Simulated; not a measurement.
# Cu2K2Se2, r2SCAN: a self-consistent calculation at fixed positions

Program: an electronic-structure code (development build), plane waves with its own PAW datasets. The cell is a known structure type with other elements put in, at an estimated volume. It was generated, and needn't be a real material.

## Input

Lengths are in Å, energies in eV and positions fractional. Keys for the starting density, mixing and convergence are left out.

```yaml
crystal:
  lattice:
    - [2.191309, 3.795454, 0.0]
    - [-2.191309, 3.795454, 0.0]
    - [0.0, 0.0, 9.777363]
  atoms:
    - { symbol: Cu, position: [0.3333, 0.3334, 0.75] }
    - { symbol: Cu, position: [0.6666, 0.6667, 0.25] }
    - { symbol: K, position: [0.0, 0.0, 0.0] }
    - { symbol: K, position: [0.0, 0.0, 0.5] }
    - { symbol: Se, position: [0.3333, 0.3334, 0.25] }
    - { symbol: Se, position: [0.6666, 0.6667, 0.75] }
kpoints:
  mp_grid: { grid: [5, 5, 2], shift: [0.0, 0.0, 0.5] }
magnetization:
  spin_polarized: false
scf:
  occupations: { method: fermi_dirac, width: 0.0992 }
  lower_state_search: "off"
hamiltonian:
  pseudopotentials: { kind: paw }
  xc: r2scan
basis:
  ecutwfc: 500
```

## Result

- Free energy: -27308.1826 eV per cell, -4551.3638 eV per atom (its zero depends on the PAW datasets)
- Energy extrapolated to zero smearing: -27308.1792 eV per cell
- Valence electrons: 88
- k-points at the start of the run: 9
- Spin: not polarised

Electrons near each atom are the smooth valence density's integral over a sphere (radii in Å: Cu 1.40, K 1.40, Se 1.40). The spheres may overlap, only waves up to 11 Å⁻¹ are summed, and the values aren't ionic charges.

| Atom | Electrons |
|---|---|
| Cu 1 | 18.35 |
| Cu 2 | 18.35 |
| K 3 | 7.85 |
| K 4 | 7.85 |
| Se 5 | 15.08 |
| Se 6 | 15.08 |

Long-wave Fourier components of the smooth valence density, as its integral over the cell times exp(-iG·r), in electrons:

| h k l | d, Å | Re | Im |
|---|---|---|---|
| 0 0 2 | 4.889 | -47.8 | 0.00 |
| 0 1 0 | 3.796 | -16.4 | 0.01 |
| 1 0 0 | 3.796 | -16.4 | -0.01 |
| 1 1 0 | 3.796 | -16.4 | 0.00 |
| 0 1 1 | 3.538 | 6.09 | 0.00 |
| 0 1 -1 | 3.538 | -6.09 | 0.00 |
| 1 0 1 | 3.538 | 6.09 | 0.00 |
| 1 0 -1 | 3.538 | -6.09 | 0.00 |
| 1 1 1 | 3.538 | -6.09 | 0.00 |
| 1 1 -1 | 3.538 | 6.09 | 0.00 |
| 0 1 2 | 2.998 | 35.6 | -0.01 |
| 0 1 -2 | 2.998 | 35.6 | -0.01 |
| 1 0 2 | 2.998 | 35.6 | 0.01 |
| 1 0 -2 | 2.998 | 35.6 | 0.01 |

This state isn't known to be the ground state.
